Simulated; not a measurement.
# Na2GdC2, PBE +U: a self-consistent calculation at fixed positions

Program: an electronic-structure code (development build), plane waves with its own PAW datasets. The cell is a known structure type with other elements put in, at an estimated volume. It was generated, and needn't be a real material.

## Input

Lengths are in Å, energies in eV and positions fractional. Keys for the starting density, mixing and convergence are left out.

```yaml
crystal:
  lattice:
    - [-2.918012, 2.918012, 2.918658]
    - [2.918012, -2.918012, 2.918658]
    - [2.918012, 2.918012, -2.918658]
  atoms:
    - { symbol: Na, position: [0.75, 0.25, 0.5] }
    - { symbol: Na, position: [0.25, 0.75, 0.5] }
    - { symbol: Gd, position: [0.5, 0.5, 0.0] }
    - { symbol: C, position: [0.89724, 0.89724, 0.0] }
    - { symbol: C, position: [0.10276, 0.10276, 0.0] }
kpoints:
  mp_grid: { grid: [4, 4, 4], shift: [0.0, 0.0, 0.0] }
magnetization:
  spin_polarized: false
scf:
  occupations: { method: fermi_dirac }
hamiltonian:
  pseudopotentials: { kind: paw }
  xc: pbe
  hubbard:
    projectors: all-electron-ortho-atomic
    sites: [{ species: C, l: p, u_eff: 5.71 }]
basis:
  ecutwfc: 420
```

## Result

- Free energy: -12787.8600 eV per cell, -2557.5720 eV per atom (its zero depends on the PAW datasets)
- Energy extrapolated to zero smearing: -12787.4282 eV per cell
- Valence electrons: 44
- k-points at the start of the run: 13
- Spin: not polarised

Electrons near each atom are the smooth valence density's integral over a sphere (radii in Å: Na 1.40, Gd 1.40, C 1.06). The spheres may overlap, only waves up to 11 Å⁻¹ are summed, and the values aren't ionic charges.

| Atom | Electrons |
|---|---|
| Na 1 | 8.35 |
| Na 2 | 8.35 |
| Gd 3 | 16.04 |
| C 4 | 4.37 |
| C 5 | 4.37 |

Eigenvalues of the Hubbard occupation matrices (for one spin):

- C 4 2p: 0.47 0.47 0.69
- C 5 2p: 0.47 0.47 0.69

Long-wave Fourier components of the smooth valence density, as its integral over the cell times exp(-iG·r), in electrons:

| h k l | d, Å | Re | Im |
|---|---|---|---|
| 0 1 0 | 4.127 | -8.18 | 0.00 |
| 0 1 -1 | 4.127 | -8.18 | 0.00 |
| 1 0 0 | 4.127 | -8.18 | 0.00 |
| 1 0 -1 | 4.127 | -8.18 | 0.00 |
| 0 0 1 | 4.127 | 4.57 | 0.00 |
| 1 -1 0 | 4.127 | 4.57 | 0.00 |
| 1 1 -1 | 2.919 | -1.83 | 0.00 |
| 1 -1 1 | 2.918 | 28.2 | 0.00 |
| 1 -1 -1 | 2.918 | 28.2 | 0.00 |
| 0 2 -1 | 2.383 | 21.1 | 0.00 |
| 1 1 0 | 2.383 | 21.1 | 0.00 |
| 2 0 -1 | 2.383 | 21.1 | 0.00 |
| 1 1 -2 | 2.383 | 21.1 | 0.00 |
| 1 -2 0 | 2.383 | -5.77 | 0.00 |

This state isn't known to be the ground state.
